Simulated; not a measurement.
# K2LiInF6, revPBE: a self-consistent calculation at fixed positions

Program: an electronic-structure code (development build), plane waves with its own PAW datasets. The cell is a known structure type with other elements put in, at an estimated volume. It was generated, and needn't be a real material.

## Input

Lengths are in Å, energies in eV and positions fractional. Keys for the starting density, mixing and convergence are left out.

```yaml
crystal:
  lattice:
    - [0.0, 4.003363, 4.003363]
    - [4.003363, 0.0, 4.003363]
    - [4.003363, 4.003363, 0.0]
  atoms:
    - { symbol: K, position: [0.25, 0.25, 0.25] }
    - { symbol: K, position: [0.75, 0.75, 0.75] }
    - { symbol: Li, position: [0.5, 0.5, 0.5] }
    - { symbol: In, position: [0.0, 0.0, 0.0] }
    - { symbol: F, position: [0.7689, 0.2311, 0.2311] }
    - { symbol: F, position: [0.2311, 0.7689, 0.2311] }
    - { symbol: F, position: [0.2311, 0.7689, 0.7689] }
    - { symbol: F, position: [0.7689, 0.2311, 0.7689] }
    - { symbol: F, position: [0.2311, 0.2311, 0.7689] }
    - { symbol: F, position: [0.7689, 0.7689, 0.2311] }
kpoints:
  mp_grid: { grid: [4, 4, 4], shift: [0.0, 0.0, 0.0] }
magnetization:
  spin_polarized: false
scf:
  occupations: { method: fermi_dirac }
  lower_state_search: "off"
hamiltonian:
  pseudopotentials: { kind: paw }
  xc: revpbe
basis:
  ecutwfc: 420
```

## Result

- Free energy: -13756.2267 eV per cell, -1375.6227 eV per atom (its zero depends on the PAW datasets)
- Energy extrapolated to zero smearing: -13756.2267 eV per cell
- Valence electrons: 76
- k-points at the start of the run: 8
- Spin: not polarised

Electrons near each atom are the smooth valence density's integral over a sphere (radii in Å: K 1.40, Li 1.40, In 1.40, F 0.96). The spheres may overlap, only waves up to 11 Å⁻¹ are summed, and the values aren't ionic charges.

| Atom | Electrons |
|---|---|
| K 1 | 7.85 |
| K 2 | 7.85 |
| Li 3 | 2.86 |
| In 4 | 13.68 |
| F 5 | 6.84 |
| F 6 | 6.84 |
| F 7 | 6.84 |
| F 8 | 6.84 |
| F 9 | 6.84 |
| F 10 | 6.84 |

Long-wave Fourier components of the smooth valence density, as its integral over the cell times exp(-iG·r), in electrons:

| h k l | d, Å | Re | Im |
|---|---|---|---|
| 0 0 1 | 4.623 | 12.2 | 0.00 |
| 0 1 0 | 4.623 | 12.2 | 0.00 |
| 1 0 0 | 4.623 | 12.2 | 0.00 |
| 1 1 1 | 4.623 | 12.2 | 0.00 |
| 0 1 1 | 4.003 | 11.5 | 0.00 |
| 1 0 1 | 4.003 | 11.5 | 0.00 |
| 1 1 0 | 4.003 | 11.5 | 0.00 |
| 0 1 -1 | 2.831 | 8.42 | 0.00 |
| 1 0 -1 | 2.831 | 8.42 | 0.00 |
| 1 1 2 | 2.831 | 8.42 | 0.00 |
| 1 2 1 | 2.831 | 8.42 | 0.00 |
| 1 -1 0 | 2.831 | 8.42 | 0.00 |
| 2 1 1 | 2.831 | 8.42 | 0.00 |
| 0 1 2 | 2.414 | 3.48 | 0.00 |

This state isn't known to be the ground state.
